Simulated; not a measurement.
# Br6C2H2As, PBE: a self-consistent calculation at fixed positions

Program: an electronic-structure code (development build), plane waves with its own PAW datasets. The cell is a crystal's, with a point defect. It was generated, and needn't be a real material.

## Input

Lengths are in Å, energies in eV and positions fractional. Keys for the starting density, mixing and convergence are left out.

```yaml
crystal:
  lattice:
    - [3.353318, 5.566285, -0.052831]
    - [-3.229346, 5.494709, -0.04655]
    - [-0.007237, -0.066109, 7.522825]
  atoms:
    - { symbol: Br, position: [0.702969, 0.942977, 0.996672] }
    - { symbol: Br, position: [0.054352, 0.635998, 0.492994] }
    - { symbol: Br, position: [0.372486, 0.683372, 0.007532] }
    - { symbol: Br, position: [0.312038, 0.051051, 0.503617] }
    - { symbol: Br, position: [0.940058, 0.366079, 0.997074] }
    - { symbol: Br, position: [0.624683, 0.307683, 0.504817] }
    - { symbol: C, position: [0.662094, 0.672833, 0.079546] }
    - { symbol: C, position: [0.338361, 0.345309, 0.583488] }
    - { symbol: H, position: [0.661408, 0.673301, 0.234328] }
    - { symbol: H, position: [0.333926, 0.332693, 0.737424] }
    - { symbol: As, position: [0.004069, 0.995899, 0.728754] }
kpoints:
  mp_grid: { grid: [3, 3, 3], shift: [0.0, 0.0, 0.5] }
magnetization:
  spin_polarized: false
scf:
  occupations: { method: fermi_dirac }
  lower_state_search: "off"
hamiltonian:
  pseudopotentials: { kind: paw }
  xc: pbe
basis:
  ecutwfc: 420
```

## Result

- Free energy: -22083.6813 eV per cell, -2007.6074 eV per atom (its zero depends on the PAW datasets)
- Energy extrapolated to zero smearing: -22083.5508 eV per cell
- Valence electrons: 67
- k-points at the start of the run: 14
- Spin: not polarised

Electrons near each atom are the smooth valence density's integral over a sphere (radii in Å: Br 1.40, C 1.06, H 0.66, As 1.40). The spheres may overlap, only waves up to 11 Å⁻¹ are summed, and the values aren't ionic charges.

| Atom | Electrons |
|---|---|
| Br 1 | 6.14 |
| Br 2 | 6.11 |
| Br 3 | 6.19 |
| Br 4 | 6.09 |
| Br 5 | 6.10 |
| Br 6 | 6.25 |
| C 7 | 3.92 |
| C 8 | 3.94 |
| H 9 | 0.78 |
| H 10 | 0.77 |
| As 11 | 13.64 |

Long-wave Fourier components of the smooth valence density, as its integral over the cell times exp(-iG·r), in electrons:

| h k l | d, Å | Re | Im |
|---|---|---|---|
| 0 0 1 | 7.522 | -1.70 | 13.8 |
| 1 0 0 | 5.711 | 7.65 | -0.07 |
| 0 1 0 | 5.601 | 7.78 | 0.69 |
| 1 1 0 | 5.529 | 8.49 | 0.65 |
| 1 0 -1 | 4.572 | -4.94 | -1.87 |
| 1 0 1 | 4.526 | 2.49 | 22.0 |
| 0 1 -1 | 4.509 | -5.78 | -2.92 |
| 1 1 -1 | 4.493 | 2.28 | -21.8 |
| 0 1 1 | 4.476 | 2.26 | 21.4 |
| 1 1 1 | 4.418 | -5.15 | 2.32 |
| 0 0 2 | 3.761 | 13.7 | -8.20 |
| 1 -1 0 | 3.291 | 8.25 | -0.30 |
| 2 1 0 | 3.247 | 7.17 | -0.64 |
| 1 2 0 | 3.186 | 8.00 | -0.21 |

This state isn't known to be the ground state.
